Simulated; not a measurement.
# Sb2Ag5S6, PBE: a self-consistent calculation at fixed positions

Program: an electronic-structure code (development build), plane waves with its own PAW datasets. The cell is a crystal's, with a point defect. It was generated, and needn't be a real material.

## Input

Lengths are in Å, energies in eV and positions fractional. Keys for the starting density, mixing and convergence are left out.

```yaml
crystal:
  lattice:
    - [5.523922, 3.163732, 2.914956]
    - [-5.528424, 3.201692, 2.88187]
    - [0.030623, -6.390175, 2.925562]
  atoms:
    - { symbol: Sb, position: [0.991314, 0.00246, 0.004006] }
    - { symbol: Sb, position: [0.488928, 0.494658, 0.494824] }
    - { symbol: Ag, position: [0.468247, 0.280358, 0.912581] }
    - { symbol: Ag, position: [0.278923, 0.925684, 0.454836] }
    - { symbol: Ag, position: [0.415898, 0.766783, 0.96076] }
    - { symbol: Ag, position: [0.763584, 0.961573, 0.424792] }
    - { symbol: Ag, position: [0.967023, 0.421948, 0.769934] }
    - { symbol: S, position: [0.579307, 0.243664, 0.26364] }
    - { symbol: S, position: [0.260431, 0.577181, 0.234434] }
    - { symbol: S, position: [0.232234, 0.261447, 0.595584] }
    - { symbol: S, position: [0.761688, 0.731759, 0.084267] }
    - { symbol: S, position: [0.744722, 0.096255, 0.750458] }
    - { symbol: S, position: [0.082779, 0.758703, 0.743235] }
kpoints:
  mp_grid: { grid: [3, 3, 3], shift: [0.5, 0.0, 0.0] }
magnetization:
  spin_polarized: false
scf:
  occupations: { method: fermi_dirac }
  lower_state_search: "off"
hamiltonian:
  pseudopotentials: { kind: paw }
  xc: pbe
basis:
  ecutwfc: 420
```

## Result

- Free energy: -56335.0582 eV per cell, -4333.4660 eV per atom (its zero depends on the PAW datasets)
- Energy extrapolated to zero smearing: -56334.9725 eV per cell
- Valence electrons: 161
- k-points at the start of the run: 14
- Spin: not polarised

Electrons near each atom are the smooth valence density's integral over a sphere (radii in Å: Sb 1.40, Ag 1.40, S 1.32). The spheres may overlap, only waves up to 11 Å⁻¹ are summed, and the values aren't ionic charges.

| Atom | Electrons |
|---|---|
| Sb 1 | 13.03 |
| Sb 2 | 13.11 |
| Ag 3 | 18.00 |
| Ag 4 | 17.97 |
| Ag 5 | 18.00 |
| Ag 6 | 18.06 |
| Ag 7 | 18.08 |
| S 8 | 5.28 |
| S 9 | 5.27 |
| S 10 | 5.38 |
| S 11 | 5.31 |
| S 12 | 5.44 |
| S 13 | 5.36 |

Long-wave Fourier components of the smooth valence density, as its integral over the cell times exp(-iG·r), in electrons:

| h k l | d, Å | Re | Im |
|---|---|---|---|
| 0 0 1 | 6.465 | 1.70 | 17.1 |
| 1 0 0 | 6.446 | -16.1 | -8.58 |
| 0 1 0 | 6.430 | 14.6 | 2.80 |
| 0 1 -1 | 5.543 | -23.9 | 17.9 |
| 1 -1 0 | 5.526 | 0.47 | 6.22 |
| 1 0 -1 | 5.510 | -3.02 | -13.5 |
| 1 -1 1 | 4.220 | 2.18 | -15.0 |
| 1 1 -1 | 4.186 | -5.85 | 8.68 |
| 1 -1 -1 | 4.182 | -3.98 | 13.3 |
| 1 0 1 | 3.983 | 2.73 | 9.24 |
| 0 1 1 | 3.963 | 7.40 | -19.5 |
| 1 1 0 | 3.960 | 17.7 | 6.13 |
| 0 1 -2 | 3.357 | 27.3 | 6.76 |
| 2 -1 0 | 3.344 | -28.0 | 21.5 |

This state isn't known to be the ground state.
